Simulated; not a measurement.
# SbNaF6, PBEsol with spin-orbit coupling: a self-consistent calculation at fixed positions

Program: an electronic-structure code (development build), plane waves with its own PAW datasets. The cell matches entry 2101697 of the Crystallography Open Database, at 0.985 times its volume per atom.

## Input

Lengths are in Å, energies in eV and positions fractional. Keys for the starting density, mixing and convergence are left out.

```yaml
crystal:
  lattice:
    - [0.0, 4.078653, 4.078653]
    - [4.078653, 0.0, 4.078653]
    - [4.078653, 4.078653, 0.0]
  atoms:
    - { symbol: Sb, position: [0.0, 0.0, 0.0] }
    - { symbol: Na, position: [0.5, 0.5, 0.5] }
    - { symbol: F, position: [0.774, 0.226, 0.226] }
    - { symbol: F, position: [0.226, 0.774, 0.226] }
    - { symbol: F, position: [0.226, 0.774, 0.774] }
    - { symbol: F, position: [0.774, 0.226, 0.774] }
    - { symbol: F, position: [0.226, 0.226, 0.774] }
    - { symbol: F, position: [0.774, 0.774, 0.226] }
kpoints:
  mp_grid: { grid: [4, 4, 4], shift: [0.0, 0.0, 0.0] }
magnetization:
  noncollinear: true
  spin_orbit: true
scf:
  occupations: { method: fermi_dirac, width: 0.0172 }
hamiltonian:
  pseudopotentials: { kind: paw_fr }
  xc: pbesol
basis:
  ecutwfc: 420
```

## Result

- Free energy: -12691.9510 eV per cell, -1586.4939 eV per atom (its zero depends on the PAW datasets)
- Energy extrapolated to zero smearing: -12691.9510 eV per cell
- Valence electrons: 66
- k-points at the start of the run: 8
- Spin: spinor wavefunctions, with every site's spin moment under 0.01 μB

Electrons near each atom are the smooth valence density's integral over a sphere (radii in Å: Sb 1.40, Na 1.40, F 0.96). The spheres may overlap, only waves up to 11 Å⁻¹ are summed, and the values aren't ionic charges.

| Atom | Electrons |
|---|---|
| Sb 1 | 15.01 |
| Na 2 | 8.44 |
| F 3 | 6.78 |
| F 4 | 6.78 |
| F 5 | 6.78 |
| F 6 | 6.78 |
| F 7 | 6.78 |
| F 8 | 6.78 |

Long-wave Fourier components of the smooth valence density, as its integral over the cell times exp(-iG·r), in electrons:

| h k l | d, Å | Re | Im |
|---|---|---|---|
| 0 0 1 | 4.710 | 9.40 | 0.00 |
| 0 1 0 | 4.710 | 9.40 | 0.00 |
| 1 0 0 | 4.710 | 9.40 | 0.00 |
| 1 1 1 | 4.710 | 9.40 | 0.00 |
| 0 1 1 | 4.079 | 30.7 | 0.00 |
| 1 0 1 | 4.079 | 30.7 | 0.00 |
| 1 1 0 | 4.079 | 30.7 | 0.00 |
| 0 1 -1 | 2.884 | 5.19 | 0.00 |
| 1 0 -1 | 2.884 | 5.19 | 0.00 |
| 1 1 2 | 2.884 | 5.19 | 0.00 |
| 1 2 1 | 2.884 | 5.19 | 0.00 |
| 1 -1 0 | 2.884 | 5.19 | 0.00 |
| 2 1 1 | 2.884 | 5.19 | 0.00 |
| 1 1 -1 | 2.459 | -0.02 | 0.00 |

This state isn't known to be the ground state.
